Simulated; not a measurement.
# Se4Rh2Ni, r2SCAN: a self-consistent calculation at fixed positions

Program: an electronic-structure code (development build), plane waves with its own PAW datasets. The cell is strained, with displaced atoms. It was generated, and needn't be a real material.

## Input

Lengths are in Å, energies in eV and positions fractional. Keys for the starting density, mixing and convergence are left out.

```yaml
crystal:
  lattice:
    - [-0.008166, 3.60297, -0.021091]
    - [6.144211, -1.815268, 0.017027]
    - [2.969099, 0.025274, -5.492981]
  atoms:
    - { symbol: Se, position: [0.130669, 0.20525, 0.57715] }
    - { symbol: Se, position: [0.88446, 0.723011, 0.46415] }
    - { symbol: Se, position: [0.704815, 0.280432, 0.991676] }
    - { symbol: Se, position: [0.324362, 0.738219, 0.013362] }
    - { symbol: Rh, position: [0.784492, 0.488379, 0.294186] }
    - { symbol: Rh, position: [0.299632, 0.551573, 0.727105] }
    - { symbol: Ni, position: [0.912655, 0.950751, 0.99587] }
kpoints:
  mp_grid: { grid: [5, 4, 4], shift: [0.5, 0.5, 0.5] }
magnetization:
  spin_polarized: false
scf:
  occupations: { method: gaussian, width: 0.2211 }
  lower_state_search: "off"
hamiltonian:
  pseudopotentials: { kind: paw }
  xc: r2scan
basis:
  ecutwfc: 500
```

## Result

- Free energy: -40589.1519 eV per cell, -5798.4503 eV per atom (its zero depends on the PAW datasets)
- Energy extrapolated to zero smearing: -40589.1027 eV per cell
- Valence electrons: 116
- k-points at the start of the run: 40
- Spin: not polarised

Electrons near each atom are the smooth valence density's integral over a sphere (radii in Å: Se 1.40, Rh 1.40, Ni 1.38). The spheres may overlap, only waves up to 11 Å⁻¹ are summed, and the values aren't ionic charges.

| Atom | Electrons |
|---|---|
| Se 1 | 15.09 |
| Se 2 | 15.67 |
| Se 3 | 15.22 |
| Se 4 | 15.62 |
| Rh 5 | 16.78 |
| Rh 6 | 16.61 |
| Ni 7 | 18.17 |

Long-wave Fourier components of the smooth valence density, as the integral over the cell of the density times exp(-iG·r), in electrons:

| h k l | d, Å | Re | Im |
|---|---|---|---|
| 0 0 1 | 5.496 | 12.1 | 3.79 |
| 0 1 0 | 5.404 | -14.9 | 9.05 |
| 0 1 1 | 5.316 | 22.0 | 6.15 |
| 1 -1 0 | 3.428 | 6.59 | -0.07 |
| 1 0 0 | 3.408 | 19.4 | 7.85 |
| 0 1 -1 | 3.173 | 9.42 | 0.42 |
| 1 0 1 | 3.131 | 13.4 | 3.17 |
| 0 1 2 | 3.120 | 20.3 | -0.15 |
| 1 -1 -1 | 3.110 | 5.38 | 3.13 |
| 0 2 1 | 3.070 | 13.6 | 16.6 |
| 0 0 2 | 2.748 | 30.4 | -1.49 |
| 1 -1 1 | 2.742 | -40.0 | 15.4 |
| 1 0 -1 | 2.708 | -31.8 | 9.19 |
| 0 2 0 | 2.702 | -9.50 | -3.48 |

This state isn't known to be the ground state. Spin polarisation was switched off, and a magnetic state may lie much lower.
